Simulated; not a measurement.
# Mn2K2P2, r2SCAN: a self-consistent calculation at fixed positions

Program: an electronic-structure code (development build), plane waves with its own PAW datasets. The cell is a slab in vacuum. It was generated, and needn't be a real material.

## Input

Lengths are in Å, energies in eV and positions fractional. Keys for the starting density, mixing and convergence are left out.

```yaml
crystal:
  lattice:
    - [4.375792, 0.0, 0.0]
    - [-0.094449, 4.204019, 0.0]
    - [0.0, 0.0, 18.018378]
  atoms:
    - { symbol: Mn, position: [0.974349, 0.947346, 0.4129] }
    - { symbol: Mn, position: [0.54876, 0.39593, 0.413824] }
    - { symbol: K, position: [0.461629, 0.929392, 0.253706] }
    - { symbol: K, position: [0.988965, 0.452014, 0.112817] }
    - { symbol: P, position: [0.498964, 0.969787, 0.042378] }
    - { symbol: P, position: [0.965773, 0.429085, 0.318089] }
kpoints:
  mp_grid: { grid: [4, 4, 1], shift: [0.0, 0.5, 0.0] }
magnetization:
  spin_polarized: false
scf:
  occupations: { method: fermi_dirac }
  lower_state_search: "off"
hamiltonian:
  pseudopotentials: { kind: paw }
  xc: r2scan
basis:
  ecutwfc: 500
```

## Result

- Free energy: -12402.1775 eV per cell, -2067.0296 eV per atom (its zero depends on the PAW datasets)
- Energy extrapolated to zero smearing: -12401.9728 eV per cell
- Valence electrons: 58
- k-points at the start of the run: 8
- Spin: not polarised

Electrons near each atom are the smooth valence density's integral over a sphere (radii in Å: Mn 1.40, K 1.40, P 1.39). The spheres may overlap, only waves up to 11 Å⁻¹ are summed, and the values aren't ionic charges.

| Atom | Electrons |
|---|---|
| Mn 1 | 13.92 |
| Mn 2 | 13.93 |
| K 3 | 7.86 |
| K 4 | 7.85 |
| P 5 | 3.91 |
| P 6 | 4.27 |

Long-wave Fourier components of the smooth valence density, as its integral over the cell times exp(-iG·r), in electrons:

| h k l | d, Å | Re | Im |
|---|---|---|---|
| 0 0 1 | 18.018 | -16.1 | -35.5 |
| 0 0 2 | 9.009 | 7.24 | 18.8 |
| 0 0 3 | 6.006 | 5.00 | -27.5 |
| 0 0 4 | 4.505 | -13.2 | 11.7 |
| 1 0 0 | 4.375 | 0.51 | 5.39 |
| 1 0 1 | 4.251 | 2.90 | -4.96 |
| 1 0 -1 | 4.251 | -1.75 | -4.78 |
| 0 1 0 | 4.204 | 1.92 | -3.38 |
| 0 1 1 | 4.094 | -3.66 | 1.37 |
| 0 1 -1 | 4.094 | -1.10 | 3.76 |
| 1 0 2 | 3.935 | -2.09 | 1.30 |
| 1 0 -2 | 3.935 | 7.74 | 6.20 |
| 0 1 2 | 3.810 | 0.51 | 1.14 |
| 0 1 -2 | 3.810 | -3.88 | -7.69 |

This state isn't known to be the ground state.
